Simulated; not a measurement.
# Cd2Au2S3Cs2, HSE06: a self-consistent calculation at fixed positions

Program: an electronic-structure code (development build), plane waves with its own PAW datasets. The cell is a crystal's, with a point defect. It was generated, and needn't be a real material.

## Input

Lengths are in Å, energies in eV and positions fractional. Keys for the starting density, mixing and convergence are left out.

```yaml
crystal:
  lattice:
    - [6.848531, 0.18995, -0.020411]
    - [3.221499, -7.071746, -0.248842]
    - [0.018717, -0.204998, -6.140944]
  atoms:
    - { symbol: Cd, position: [0.758941, 0.994165, 0.491831] }
    - { symbol: Cd, position: [0.274707, 0.013043, 0.502772] }
    - { symbol: Au, position: [0.500223, 0.98895, 0.994706] }
    - { symbol: Au, position: [0.981938, 0.00991, 0.983128] }
    - { symbol: S, position: [0.592669, 0.740673, 0.753414] }
    - { symbol: S, position: [0.886261, 0.262619, 0.713746] }
    - { symbol: S, position: [0.148053, 0.778782, 0.295387] }
    - { symbol: Cs, position: [0.220069, 0.505424, 0.799935] }
    - { symbol: Cs, position: [0.750934, 0.488866, 0.218368] }
kpoints:
  mp_grid: { grid: [2, 2, 2], shift: [0, 0, 0] }
magnetization:
  spin_polarized: false
scf:
  occupations: { method: cold, width: 0.0179 }
hamiltonian:
  pseudopotentials: { kind: paw }
  xc: hse06
total_charge: -1
basis:
  ecutwfc: 420
```

## Result

The hybrid ran on the mesh above. Its free energy and density were then corrected to a 3×3×3 mesh, by adding the change that a PBE run showed between the two meshes.

- Free energy: -56876.1361 eV per cell, -6319.5707 eV per atom (its zero depends on the PAW datasets)
- Valence electrons: 115
- k-points at the start of the run: 8
- Spin: not polarised

Electrons near each atom are the smooth valence density's integral over a sphere (radii in Å: Cd 1.40, Au 1.40, S 1.32, Cs 1.40). The spheres may overlap, only waves up to 11 Å⁻¹ are summed, and the values aren't ionic charges.

| Atom | Electrons |
|---|---|
| Cd 1 | 18.54 |
| Cd 2 | 18.55 |
| Au 3 | 17.78 |
| Au 4 | 17.84 |
| S 5 | 5.31 |
| S 6 | 5.29 |
| S 7 | 5.27 |
| Cs 8 | 6.71 |
| Cs 9 | 6.72 |

Long-wave Fourier components of the smooth valence density, as its integral over the cell times exp(-iG·r), in electrons:

| h k l | d, Å | Re | Im |
|---|---|---|---|
| 0 1 0 | 7.146 | 57.4 | 4.25 |
| 1 0 0 | 6.310 | 1.85 | 4.37 |
| 0 0 1 | 6.131 | -1.31 | 6.67 |
| 1 1 0 | 6.039 | 0.40 | -6.04 |
| 0 1 1 | 4.815 | -1.76 | 0.93 |
| 0 1 -1 | 4.506 | -8.80 | 0.49 |
| 1 0 -1 | 4.445 | -2.36 | 2.27 |
| 1 1 1 | 4.382 | 1.60 | -3.29 |
| 1 0 1 | 4.351 | 2.65 | 0.46 |
| 1 1 -1 | 4.227 | 1.48 | 3.15 |
| 1 -1 0 | 4.017 | -4.48 | 6.33 |
| 1 2 0 | 3.810 | -6.00 | -1.12 |
| 0 2 0 | 3.573 | 54.0 | 0.24 |
| 1 -1 -1 | 3.442 | 14.1 | 1.59 |

This state isn't known to be the ground state.
